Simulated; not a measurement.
# Ni2Si2Ho, r2SCAN: a self-consistent calculation at fixed positions

Program: an electronic-structure code (development build), plane waves with its own PAW datasets. The cell is a known structure type with other elements put in, at an estimated volume. It was generated, and needn't be a real material.

## Input

Lengths are in Å, energies in eV and positions fractional. Keys for the starting density, mixing and convergence are left out.

```yaml
crystal:
  lattice:
    - [0.0, 3.97729078, 0.0]
    - [3.97729078, 0.0, 0.0]
    - [1.98864539, 1.98864539, -4.91079692]
  atoms:
    - { symbol: Ni, position: [0.75, 0.25, 0.5], spin: 2.0 }
    - { symbol: Ni, position: [0.25, 0.75, 0.5], spin: 2.0 }
    - { symbol: Si, position: [0.375, 0.375, 0.25], spin: 0.0 }
    - { symbol: Si, position: [0.625, 0.625, 0.75], spin: 0.0 }
    - { symbol: Ho, position: [0.0, 0.0, 0.0], spin: 4.0 }
kpoints:
  mp_grid: { grid: [5, 5, 4], shift: [0.5, 0.5, 0.0] }
magnetization:
  spin_polarized: true
scf:
  occupations: { method: gaussian, width: 0.0115 }
hamiltonian:
  pseudopotentials: { kind: paw }
  xc: r2scan
basis:
  ecutwfc: 500
```

## Result

- Free energy: -24304.8868 eV per cell, -4860.9774 eV per atom (its zero depends on the PAW datasets)
- Energy extrapolated to zero smearing: -24304.8868 eV per cell
- Valence electrons: 65
- k-points at the start of the run: 51 (the crystal's symmetry wasn't imposed)
- Spin: collinear
- Total spin moment of the cell: about 4.6 μB

Electrons near each atom are the smooth valence density's integral over a sphere (radii in Å: Ni 1.38, Si 1.40, Ho 1.40). The spheres may overlap, only waves up to 11 Å⁻¹ are summed, and the values aren't ionic charges. The spin moments are the program's own, from other spheres that don't overlap.

| Atom | Electrons | Spin moment, μB |
|---|---|---|
| Ni 1 | 17.90 | 0.29 |
| Ni 2 | 17.90 | 0.29 |
| Si 3 | 3.66 | 0.01 |
| Si 4 | 3.66 | 0.01 |
| Ho 5 | 18.75 | 4.00 |

Long-wave Fourier components of the smooth valence density, as its integral over the cell times exp(-iG·r), in electrons:

| h k l | d, Å | Re | Im |
|---|---|---|---|
| 0 0 1 | 4.911 | -14.9 | 0.00 |
| 0 1 0 | 3.687 | 12.7 | 0.00 |
| 0 1 1 | 3.687 | 12.7 | 0.00 |
| 1 0 0 | 3.687 | 12.7 | 0.00 |
| 1 0 1 | 3.687 | 12.7 | 0.00 |
| 1 1 1 | 2.812 | -12.0 | 0.00 |
| 1 -1 0 | 2.812 | -12.0 | 0.00 |
| 0 1 2 | 2.528 | 12.5 | 0.00 |
| 0 1 -1 | 2.528 | 12.5 | 0.00 |
| 1 0 2 | 2.528 | 12.5 | 0.00 |
| 1 0 -1 | 2.528 | 12.5 | 0.00 |
| 0 0 2 | 2.455 | 34.7 | 0.00 |
| 1 1 0 | 2.441 | 35.6 | 0.00 |
| 1 1 2 | 2.441 | 35.6 | 0.00 |

This state isn't known to be the ground state. An open f shell has many self-consistent states, and a run often ends in a higher one.
